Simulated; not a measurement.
# PdI2Cs2Br3, r2SCAN: a self-consistent calculation at fixed positions

Program: an electronic-structure code (development build), plane waves with its own PAW datasets. The cell is a crystal's, with a point defect. It was generated, and needn't be a real material.

## Input

Lengths are in Å, energies in eV and positions fractional. Keys for the starting density, mixing and convergence are left out.

```yaml
crystal:
  lattice:
    - [-3.666165, 4.092591, 4.320221]
    - [4.038834, -3.987948, 4.570674]
    - [3.912833, 4.234617, -4.22244]
  atoms:
    - { symbol: Pd, position: [0.008792, 0.022522, 0.016429] }
    - { symbol: I, position: [0.360447, 0.377487, 0.998738] }
    - { symbol: I, position: [0.662156, 0.636039, 0.998153] }
    - { symbol: Cs, position: [0.761103, 0.229221, 0.496677] }
    - { symbol: Cs, position: [0.237096, 0.740093, 0.504524] }
    - { symbol: Br, position: [0.202221, 0.236259, 0.423113] }
    - { symbol: Br, position: [0.779819, 0.825643, 0.578175] }
    - { symbol: Br, position: [0.817149, 0.180633, 0.00041] }
kpoints:
  mp_grid: { grid: [3, 3, 3], shift: [0.0, 0.0, 0.5] }
magnetization:
  spin_polarized: false
scf:
  occupations: { method: gaussian, width: 0.0756 }
  lower_state_search: "off"
hamiltonian:
  pseudopotentials: { kind: paw }
  xc: r2scan
basis:
  ecutwfc: 500
```

## Result

- Free energy: -41796.1206 eV per cell, -5224.5151 eV per atom (its zero depends on the PAW datasets)
- Energy extrapolated to zero smearing: -41796.1076 eV per cell
- Valence electrons: 91
- k-points at the start of the run: 14
- Spin: not polarised

Electrons near each atom are the smooth valence density's integral over a sphere (radii in Å: Pd 1.40, I 1.40, Cs 1.40, Br 1.40). The spheres may overlap, only waves up to 11 Å⁻¹ are summed, and the values aren't ionic charges.

| Atom | Electrons |
|---|---|
| Pd 1 | 17.80 |
| I 2 | 15.17 |
| I 3 | 15.17 |
| Cs 4 | 6.70 |
| Cs 5 | 6.68 |
| Br 6 | 6.21 |
| Br 7 | 6.15 |
| Br 8 | 6.96 |

Long-wave Fourier components of the smooth valence density, as its integral over the cell times exp(-iG·r), in electrons:

| h k l | d, Å | Re | Im |
|---|---|---|---|
| 0 1 0 | 6.171 | 1.60 | -7.27 |
| 1 0 0 | 6.125 | 4.98 | 5.86 |
| 0 1 -1 | 6.006 | 0.44 | -5.25 |
| 0 0 1 | 5.912 | 27.5 | -1.29 |
| 1 0 -1 | 5.673 | 2.68 | 7.37 |
| 1 -1 0 | 5.572 | 38.7 | 8.59 |
| 1 1 -1 | 4.432 | 13.1 | -3.00 |
| 1 -1 1 | 4.157 | 37.9 | -0.12 |
| 1 -1 -1 | 3.960 | 36.8 | 2.30 |
| 1 1 0 | 3.685 | 14.1 | -0.25 |
| 0 2 -1 | 3.550 | 23.9 | -6.36 |
| 1 0 1 | 3.547 | -4.40 | 1.85 |
| 0 1 1 | 3.492 | -7.06 | -4.93 |
| 1 1 -2 | 3.422 | 13.0 | 2.46 |

This state isn't known to be the ground state.
